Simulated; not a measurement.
# Ca4Au4Pb2N, r2SCAN: a self-consistent calculation at fixed positions

Program: an electronic-structure code (development build), plane waves with its own PAW datasets. The cell is a crystal's, with a point defect. It was generated, and needn't be a real material.

## Input

Lengths are in Å, energies in eV and positions fractional. Keys for the starting density, mixing and convergence are left out.

```yaml
crystal:
  lattice:
    - [8.299308, 0.013138, 0.001054]
    - [0.013138, 8.287927, 0.009452]
    - [0.000502, 0.004498, 3.926688]
  atoms:
    - { symbol: Ca, position: [0.182779, 0.639066, 0.479711] }
    - { symbol: Ca, position: [0.319095, 0.195945, 0.432846] }
    - { symbol: Ca, position: [0.804031, 0.296363, 0.485181] }
    - { symbol: Ca, position: [0.666551, 0.818508, 0.478214] }
    - { symbol: Au, position: [0.609343, 0.111618, 0.967698] }
    - { symbol: Au, position: [0.884338, 0.625585, 0.001299] }
    - { symbol: Au, position: [0.382207, 0.896655, 0.980711] }
    - { symbol: Au, position: [0.143544, 0.387443, 0.000847] }
    - { symbol: Pb, position: [0.018624, 0.994869, 0.045884] }
    - { symbol: Pb, position: [0.501051, 0.503022, 0.013919] }
    - { symbol: "N", position: [0.997397, 0.876446, 0.423561] }
kpoints:
  mp_grid: { grid: [2, 2, 5], shift: [0.5, 0.0, 0.5] }
magnetization:
  spin_polarized: false
scf:
  occupations: { method: fermi_dirac }
  lower_state_search: "off"
hamiltonian:
  pseudopotentials: { kind: paw }
  xc: r2scan
basis:
  ecutwfc: 500
```

## Result

- Free energy: -84170.9383 eV per cell, -7651.9035 eV per atom (its zero depends on the PAW datasets)
- Energy extrapolated to zero smearing: -84170.8808 eV per cell
- Valence electrons: 149
- k-points at the start of the run: 10
- Spin: not polarised

Electrons near each atom are the smooth valence density's integral over a sphere (radii in Å: Ca 1.40, Au 1.40, Pb 1.40, N 1.02). The spheres may overlap, only waves up to 11 Å⁻¹ are summed, and the values aren't ionic charges.

| Atom | Electrons |
|---|---|
| Ca 1 | 8.46 |
| Ca 2 | 8.44 |
| Ca 3 | 8.34 |
| Ca 4 | 8.37 |
| Au 5 | 17.94 |
| Au 6 | 17.82 |
| Au 7 | 17.90 |
| Au 8 | 17.91 |
| Pb 9 | 12.52 |
| Pb 10 | 12.01 |
| N 11 | 4.94 |

Long-wave Fourier components of the smooth valence density, as its integral over the cell times exp(-iG·r), in electrons:

| h k l | d, Å | Re | Im |
|---|---|---|---|
| 1 0 0 | 8.299 | 0.49 | -4.28 |
| 0 1 0 | 8.288 | 3.45 | 2.36 |
| 1 1 0 | 5.874 | -18.7 | 8.88 |
| 1 -1 0 | 5.855 | -12.5 | -2.93 |
| 2 0 0 | 4.150 | 7.98 | -3.36 |
| 0 2 0 | 4.144 | 11.2 | 1.75 |
| 0 0 1 | 3.927 | 45.2 | -6.10 |
| 2 1 0 | 3.715 | -9.73 | 8.60 |
| 1 2 0 | 3.712 | 18.9 | -5.39 |
| 2 -1 0 | 3.706 | 26.4 | -7.54 |
| 1 -2 0 | 3.703 | -21.5 | -8.41 |
| 0 1 1 | 3.552 | 0.05 | -0.79 |
| 1 0 1 | 3.550 | -7.38 | -9.40 |
| 1 0 -1 | 3.549 | -2.00 | 2.26 |

This state isn't known to be the ground state.
